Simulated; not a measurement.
# NaRhRb2H6, r2SCAN: a self-consistent calculation at fixed positions

Program: an electronic-structure code (development build), plane waves with its own PAW datasets. The cell is a known structure type with other elements put in, at an estimated volume. It was generated, and needn't be a real material.

## Input

Lengths are in Å, energies in eV and positions fractional. Keys for the starting density, mixing and convergence are left out.

```yaml
crystal:
  lattice:
    - [0.0, 4.09359, 4.09359]
    - [4.09359, 0.0, 4.09359]
    - [4.09359, 4.09359, 0.0]
  atoms:
    - { symbol: Na, position: [0.5, 0.5, 0.5] }
    - { symbol: Rh, position: [0.0, 0.0, 0.0] }
    - { symbol: Rb, position: [0.25, 0.25, 0.25] }
    - { symbol: Rb, position: [0.75, 0.75, 0.75] }
    - { symbol: H, position: [0.766, 0.234, 0.234] }
    - { symbol: H, position: [0.234, 0.766, 0.234] }
    - { symbol: H, position: [0.234, 0.766, 0.766] }
    - { symbol: H, position: [0.766, 0.234, 0.766] }
    - { symbol: H, position: [0.234, 0.234, 0.766] }
    - { symbol: H, position: [0.766, 0.766, 0.234] }
kpoints:
  mp_grid: { grid: [4, 4, 4], shift: [0.0, 0.0, 0.0] }
magnetization:
  spin_polarized: false
scf:
  occupations: { method: fermi_dirac }
  lower_state_search: "off"
hamiltonian:
  pseudopotentials: { kind: paw }
  xc: r2scan
total_charge: -1
basis:
  ecutwfc: 500
```

## Result

- Free energy: -14551.3674 eV per cell, -1455.1367 eV per atom (its zero depends on the PAW datasets)
- Energy extrapolated to zero smearing: -14551.3431 eV per cell
- Valence electrons: 51
- k-points at the start of the run: 8
- Spin: not polarised

Electrons near each atom are the smooth valence density's integral over a sphere (radii in Å: Na 1.40, Rh 1.40, Rb 1.40, H 0.66). The spheres may overlap, only waves up to 11 Å⁻¹ are summed, and the values aren't ionic charges.

| Atom | Electrons |
|---|---|
| Na 1 | 8.46 |
| Rh 2 | 16.21 |
| Rb 3 | 7.55 |
| Rb 4 | 7.55 |
| H 5 | 0.65 |
| H 6 | 0.65 |
| H 7 | 0.65 |
| H 8 | 0.65 |
| H 9 | 0.65 |
| H 10 | 0.65 |

Long-wave Fourier components of the smooth valence density, as its integral over the cell times exp(-iG·r), in electrons:

| h k l | d, Å | Re | Im |
|---|---|---|---|
| 0 0 1 | 4.727 | 6.88 | 0.00 |
| 0 1 0 | 4.727 | 6.88 | 0.00 |
| 1 0 0 | 4.727 | 6.88 | 0.00 |
| 1 1 1 | 4.727 | 6.88 | 0.00 |
| 0 1 1 | 4.094 | 11.0 | 0.00 |
| 1 0 1 | 4.094 | 11.0 | 0.00 |
| 1 1 0 | 4.094 | 11.0 | 0.00 |
| 0 1 -1 | 2.895 | 23.4 | 0.00 |
| 1 0 -1 | 2.895 | 23.4 | 0.00 |
| 1 1 2 | 2.895 | 23.4 | 0.00 |
| 1 2 1 | 2.895 | 23.4 | 0.00 |
| 1 -1 0 | 2.895 | 23.4 | 0.00 |
| 2 1 1 | 2.895 | 23.4 | 0.00 |
| 0 1 2 | 2.469 | 2.53 | 0.00 |

This state isn't known to be the ground state.
